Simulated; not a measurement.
# Si2YbOs2, PBE: a self-consistent calculation at fixed positions

Program: an electronic-structure code (development build), plane waves with its own PAW datasets. The cell is a known structure type with other elements put in, at an estimated volume. It was generated, and needn't be a real material.

## Input

Lengths are in Å, energies in eV and positions fractional. Keys for the starting density, mixing and convergence are left out.

```yaml
crystal:
  lattice:
    - [0.0, 4.0694084, 0.0]
    - [4.0694084, 0.0, 0.0]
    - [2.0347047, 2.0347047, -4.76417088]
  atoms:
    - { symbol: Si, position: [0.375, 0.375, 0.25] }
    - { symbol: Si, position: [0.625, 0.625, 0.75] }
    - { symbol: Yb, position: [0.0, 0.0, 0.0] }
    - { symbol: Os, position: [0.75, 0.25, 0.5] }
    - { symbol: Os, position: [0.25, 0.75, 0.5] }
kpoints:
  mp_grid: { grid: [5, 5, 4], shift: [0.0, 0.0, 0.5] }
magnetization:
  spin_polarized: true
scf:
  occupations: { method: fermi_dirac, width: 0.0806 }
hamiltonian:
  pseudopotentials: { kind: paw }
  xc: pbe
basis:
  ecutwfc: 420
```

## Result

- Free energy: -37838.5027 eV per cell, -7567.7005 eV per atom (its zero depends on the PAW datasets)
- Energy extrapolated to zero smearing: -37838.4413 eV per cell
- Valence electrons: 64
- k-points at the start of the run: 30
- Spin: collinear, with every site's spin moment under 0.01 μB

Electrons near each atom are the smooth valence density's integral over a sphere (radii in Å: Si 1.40, Yb 1.40, Os 1.40). The spheres may overlap, only waves up to 11 Å⁻¹ are summed, and the values aren't ionic charges.

| Atom | Electrons |
|---|---|
| Si 1 | 4.34 |
| Si 2 | 4.34 |
| Yb 3 | 22.12 |
| Os 4 | 15.28 |
| Os 5 | 15.28 |

Long-wave Fourier components of the smooth valence density, as its integral over the cell times exp(-iG·r), in electrons:

| h k l | d, Å | Re | Im |
|---|---|---|---|
| 0 0 1 | 4.764 | -5.23 | 0.00 |
| 0 1 0 | 3.742 | 15.9 | 0.00 |
| 1 0 0 | 3.742 | 15.9 | 0.00 |
| 0 1 1 | 3.742 | 15.9 | 0.00 |
| 1 0 1 | 3.742 | 15.9 | 0.00 |
| 1 1 1 | 2.877 | 0.53 | 0.00 |
| 1 -1 0 | 2.877 | 0.53 | 0.00 |
| 0 1 2 | 2.504 | 15.4 | 0.00 |
| 0 1 -1 | 2.504 | 15.4 | 0.00 |
| 1 0 2 | 2.504 | 15.4 | 0.00 |
| 1 0 -1 | 2.504 | 15.4 | 0.00 |
| 1 1 0 | 2.463 | 28.6 | 0.00 |
| 1 -1 1 | 2.463 | 28.6 | 0.00 |
| 1 -1 -1 | 2.463 | 28.6 | 0.00 |

This state isn't known to be the ground state.
